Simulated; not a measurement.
# Bi2YbMg2, revPBE with spin-orbit coupling: a self-consistent calculation at fixed positions

Program: an electronic-structure code (development build), plane waves with its own PAW datasets. The cell is a crystal's, with a point defect. It was generated, and needn't be a real material.

## Input

Lengths are in Å, energies in eV and positions fractional. Keys for the starting density, mixing and convergence are left out.

```yaml
crystal:
  lattice:
    - [2.500027, 4.088935, -0.036609]
    - [-2.357294, 4.006528, -0.002341]
    - [-0.055439, -0.03638, 7.810455]
  atoms:
    - { symbol: Bi, position: [0.910575, 0.029428, 0.0096] }
    - { symbol: Bi, position: [0.703615, 0.625211, 0.253078] }
    - { symbol: Yb, position: [0.303803, 0.340538, 0.761281], spin: 1, spin_axis: [-0.0071, -0.00466, 0.99996] }
    - { symbol: Mg, position: [0.681456, 0.610897, 0.590569] }
    - { symbol: Mg, position: [0.36777, 0.384957, 0.394987] }
kpoints:
  mp_grid: { grid: [4, 5, 3], shift: [0.0, 0.0, 0.0] }
magnetization:
  noncollinear: true
  spin_orbit: true
scf:
  occupations: { method: fermi_dirac }
hamiltonian:
  pseudopotentials: { kind: paw_fr }
  xc: revpbe
basis:
  ecutwfc: 420
```

## Result

- Free energy: -42568.5315 eV per cell, -8513.7063 eV per atom (its zero depends on the PAW datasets)
- Energy extrapolated to zero smearing: -42568.4384 eV per cell
- Valence electrons: 74
- k-points at the start of the run: 60
- Spin: spinor wavefunctions, with every site's spin moment under 0.01 μB

Electrons near each atom are the smooth valence density's integral over a sphere (radii in Å: Bi 1.40, Yb 1.40, Mg 1.40). The spheres may overlap, only waves up to 11 Å⁻¹ are summed, and the values aren't ionic charges.

| Atom | Electrons |
|---|---|
| Bi 1 | 12.90 |
| Bi 2 | 13.04 |
| Yb 3 | 22.01 |
| Mg 4 | 9.08 |
| Mg 5 | 9.03 |

Long-wave Fourier components of the smooth valence density, as its integral over the cell times exp(-iG·r), in electrons:

| h k l | d, Å | Re | Im |
|---|---|---|---|
| 0 0 1 | 7.810 | -0.46 | 7.33 |
| 1 0 0 | 4.228 | -9.32 | -0.91 |
| 0 1 0 | 4.101 | -19.5 | -10.7 |
| 1 1 0 | 4.046 | -8.83 | 9.88 |
| 0 0 2 | 3.905 | -13.1 | 2.26 |
| 1 0 -1 | 3.744 | -4.88 | 4.73 |
| 1 0 1 | 3.692 | 33.9 | -0.01 |
| 0 1 1 | 3.642 | 34.5 | -6.30 |
| 0 1 -1 | 3.620 | 2.19 | 0.17 |
| 1 1 -1 | 3.606 | 23.3 | 13.0 |
| 1 1 1 | 3.579 | -4.06 | -3.48 |
| 1 0 -2 | 2.893 | -1.55 | 16.6 |
| 1 0 2 | 2.845 | 24.0 | 9.52 |
| 0 1 2 | 2.838 | 27.4 | 4.82 |

This state isn't known to be the ground state.
